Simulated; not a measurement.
# Se6Br4, PBE: a self-consistent calculation at fixed positions

Program: an electronic-structure code (development build), plane waves with its own PAW datasets. The cell is a known structure type with other elements put in, then strained and with its atoms displaced. It was generated, and needn't be a real material.

## Input

Lengths are in Å, energies in eV and positions fractional. Keys for the starting density, mixing and convergence are left out.

```yaml
crystal:
  lattice:
    - [6.819553, 0.081416, -0.075217]
    - [3.338425, -5.786211, 0.119786]
    - [2.769193, 0.209439, -6.863193]
  atoms:
    - { symbol: Se, position: [0.122279, 0.748351, 0.999641] }
    - { symbol: Se, position: [0.872047, 0.250108, 0.000734] }
    - { symbol: Br, position: [0.987792, 0.583538, 0.762661] }
    - { symbol: Br, position: [0.430375, 0.575988, 0.229004] }
    - { symbol: Br, position: [0.017565, 0.408174, 0.232899] }
    - { symbol: Br, position: [0.565748, 0.417452, 0.767652] }
    - { symbol: Se, position: [0.872803, 0.995733, 0.326575] }
    - { symbol: Se, position: [0.146706, 0.993049, 0.669686] }
    - { symbol: Se, position: [0.65991, 0.991335, 0.132201] }
    - { symbol: Se, position: [0.346346, 0.00289, 0.864872] }
kpoints:
  mp_grid: { grid: [3, 3, 3], shift: [0.0, 0.0, 0.5] }
magnetization:
  spin_polarized: false
scf:
  occupations: { method: fermi_dirac }
  lower_state_search: "off"
hamiltonian:
  pseudopotentials: { kind: paw }
  xc: pbe
basis:
  ecutwfc: 420
```

## Result

- Free energy: -43943.9215 eV per cell, -4394.3921 eV per atom (its zero depends on the PAW datasets)
- Energy extrapolated to zero smearing: -43943.9054 eV per cell
- Valence electrons: 124
- k-points at the start of the run: 14
- Spin: not polarised

Electrons near each atom are the smooth valence density's integral over a sphere (radii in Å: Se 1.40, Br 1.40). The spheres may overlap, only waves up to 11 Å⁻¹ are summed, and the values aren't ionic charges.

| Atom | Electrons |
|---|---|
| Se 1 | 14.77 |
| Se 2 | 14.74 |
| Br 3 | 5.96 |
| Br 4 | 6.00 |
| Br 5 | 5.97 |
| Br 6 | 5.99 |
| Se 7 | 14.88 |
| Se 8 | 14.90 |
| Se 9 | 14.88 |
| Se 10 | 14.89 |

Long-wave Fourier components of the smooth valence density, as its integral over the cell times exp(-iG·r), in electrons:

| h k l | d, Å | Re | Im |
|---|---|---|---|
| 0 0 1 | 6.825 | 37.2 | 0.04 |
| 0 1 0 | 5.820 | 37.0 | 1.06 |
| 1 0 0 | 5.543 | 23.2 | -0.77 |
| 1 1 0 | 5.532 | 22.7 | 0.24 |
| 1 0 1 | 5.359 | 30.9 | -0.39 |
| 1 1 1 | 5.157 | 29.8 | 0.21 |
| 0 1 -1 | 4.548 | 3.33 | -0.15 |
| 0 1 1 | 4.318 | 3.35 | -0.20 |
| 1 1 -1 | 3.761 | -26.5 | 1.58 |
| 1 0 -1 | 3.696 | -26.7 | 2.68 |
| 1 0 2 | 3.535 | 12.7 | 1.20 |
| 1 1 2 | 3.421 | 12.0 | 0.54 |
| 0 0 2 | 3.413 | -6.08 | -0.73 |
| 2 1 1 | 3.397 | 16.9 | -0.68 |

This state isn't known to be the ground state.
